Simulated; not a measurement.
# Ge6Mn6Sc, PBE: a self-consistent calculation at fixed positions

Program: an electronic-structure code (development build), plane waves with its own PAW datasets. The cell is strained, with displaced atoms. It was generated, and needn't be a real material.

## Input

Lengths are in Å, energies in eV and positions fractional. Keys for the starting density, mixing and convergence are left out.

```yaml
crystal:
  lattice:
    - [5.05853, 0.046518, -0.068946]
    - [-2.488979, 4.505009, 0.00731]
    - [-0.107888, -0.049081, 7.998269]
  atoms:
    - { symbol: Ge, position: [5.6e-05, 0.025648, 0.170421] }
    - { symbol: Ge, position: [0.037464, 0.021551, 0.845989] }
    - { symbol: Mn, position: [0.53318, 0.0238, 0.251785] }
    - { symbol: Mn, position: [0.495065, 0.473814, 0.260421] }
    - { symbol: Mn, position: [0.99327, 0.494129, 0.243721] }
    - { symbol: Mn, position: [0.025285, 0.535095, 0.749893] }
    - { symbol: Mn, position: [0.506176, 0.499572, 0.758108] }
    - { symbol: Mn, position: [0.486402, 0.967512, 0.749134] }
    - { symbol: Sc, position: [0.021576, 0.03961, 0.494864] }
    - { symbol: Ge, position: [0.329495, 0.664365, 0.014601] }
    - { symbol: Ge, position: [0.648122, 0.306268, 0.990703] }
    - { symbol: Ge, position: [0.294751, 0.63251, 0.495952] }
    - { symbol: Ge, position: [0.663631, 0.334718, 0.504153] }
kpoints:
  mp_grid: { grid: [4, 4, 3], shift: [0.0, 0.5, 0.5] }
magnetization:
  spin_polarized: false
scf:
  occupations: { method: fermi_dirac }
  lower_state_search: "off"
hamiltonian:
  pseudopotentials: { kind: paw }
  xc: pbe
basis:
  ecutwfc: 420
```

## Result

- Free energy: -51300.2204 eV per cell, -3946.1708 eV per atom (its zero depends on the PAW datasets)
- Energy extrapolated to zero smearing: -51299.8908 eV per cell
- Valence electrons: 185
- k-points at the start of the run: 24
- Spin: not polarised

Electrons near each atom are the smooth valence density's integral over a sphere (radii in Å: Ge 1.40, Mn 1.40, Sc 1.40). The spheres may overlap, only waves up to 11 Å⁻¹ are summed, and the values aren't ionic charges.

| Atom | Electrons |
|---|---|
| Ge 1 | 13.18 |
| Ge 2 | 13.07 |
| Mn 3 | 14.98 |
| Mn 4 | 15.01 |
| Mn 5 | 15.01 |
| Mn 6 | 14.99 |
| Mn 7 | 14.96 |
| Mn 8 | 14.94 |
| Sc 9 | 9.65 |
| Ge 10 | 13.25 |
| Ge 11 | 13.27 |
| Ge 12 | 13.38 |
| Ge 13 | 13.38 |

Long-wave Fourier components of the smooth valence density, as its integral over the cell times exp(-iG·r), in electrons:

| h k l | d, Å | Re | Im |
|---|---|---|---|
| 0 0 1 | 7.996 | 3.79 | -1.44 |
| 0 1 0 | 4.527 | -17.8 | -6.99 |
| 1 0 0 | 4.449 | -15.6 | -5.74 |
| 1 -1 0 | 4.382 | -17.6 | 0.78 |
| 0 0 2 | 3.998 | -30.3 | 2.78 |
| 0 1 -1 | 3.960 | 14.8 | 1.29 |
| 1 0 -1 | 3.937 | -3.74 | 1.43 |
| 0 1 1 | 3.920 | -0.64 | 0.33 |
| 1 -1 -1 | 3.871 | -0.41 | 0.34 |
| 1 0 1 | 3.840 | 6.77 | -1.43 |
| 1 -1 1 | 3.814 | 6.06 | -0.46 |
| 1 0 -2 | 3.018 | -0.19 | 0.24 |
| 0 1 -2 | 3.014 | -3.47 | -3.30 |
| 1 -1 -2 | 2.980 | -5.02 | -4.04 |

This state isn't known to be the ground state.
